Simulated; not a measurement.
# SnOYb3, PBE: a self-consistent calculation at fixed positions

Program: an electronic-structure code (development build), plane waves with its own PAW datasets. The cell is a slab in vacuum. It was generated, and needn't be a real material.

## Input

Lengths are in Å, energies in eV and positions fractional. Keys for the starting density, mixing and convergence are left out.

```yaml
crystal:
  lattice:
    - [5.123651, 0.0, 0.0]
    - [-0.407467, -4.871199, 0.0]
    - [0.0, 0.0, 17.452147]
  atoms:
    - { symbol: Sn, position: [0.028876, 0.99879, 0.227776] }
    - { symbol: O, position: [0.557713, 0.50607, 0.056735] }
    - { symbol: Yb, position: [0.506336, 0.486398, 0.217495] }
    - { symbol: Yb, position: [0.508191, 0.01064, 0.08189] }
    - { symbol: Yb, position: [0.036452, 0.537618, 0.071938] }
kpoints:
  mp_grid: { grid: [4, 4, 1], shift: [0.0, 0.0, 0.0] }
magnetization:
  spin_polarized: false
scf:
  occupations: { method: fermi_dirac }
  lower_state_search: "off"
hamiltonian:
  pseudopotentials: { kind: paw }
  xc: pbe
basis:
  ecutwfc: 420
```

## Result

- Free energy: -47978.4143 eV per cell, -9595.6829 eV per atom (its zero depends on the PAW datasets)
- Energy extrapolated to zero smearing: -47978.2881 eV per cell
- Valence electrons: 92
- k-points at the start of the run: 10
- Spin: not polarised

Electrons near each atom are the smooth valence density's integral over a sphere (radii in Å: Sn 1.40, O 0.95, Yb 1.40). The spheres may overlap, only waves up to 11 Å⁻¹ are summed, and the values aren't ionic charges.

| Atom | Electrons |
|---|---|
| Sn 1 | 12.16 |
| O 2 | 5.53 |
| Yb 3 | 21.95 |
| Yb 4 | 22.02 |
| Yb 5 | 21.99 |

Long-wave Fourier components of the smooth valence density, as its integral over the cell times exp(-iG·r), in electrons:

| h k l | d, Å | Re | Im |
|---|---|---|---|
| 0 0 1 | 17.452 | 54.1 | -60.8 |
| 0 0 2 | 8.726 | -3.26 | -53.7 |
| 0 0 3 | 5.817 | -9.49 | -18.7 |
| 1 0 0 | 5.106 | -14.8 | -2.91 |
| 1 0 1 | 4.900 | -9.40 | 10.3 |
| 1 0 -1 | 4.900 | -5.24 | -13.4 |
| 0 1 0 | 4.871 | -13.8 | 1.95 |
| 0 1 1 | 4.692 | -7.88 | 11.9 |
| 0 1 -1 | 4.692 | -7.64 | -6.12 |
| 1 0 2 | 4.407 | 4.02 | 10.3 |
| 1 0 -2 | 4.407 | 7.32 | -9.56 |
| 0 0 4 | 4.363 | 9.19 | -21.5 |
| 0 1 2 | 4.253 | 3.80 | 10.2 |
| 0 1 -2 | 4.253 | -0.13 | -2.76 |

This state isn't known to be the ground state.
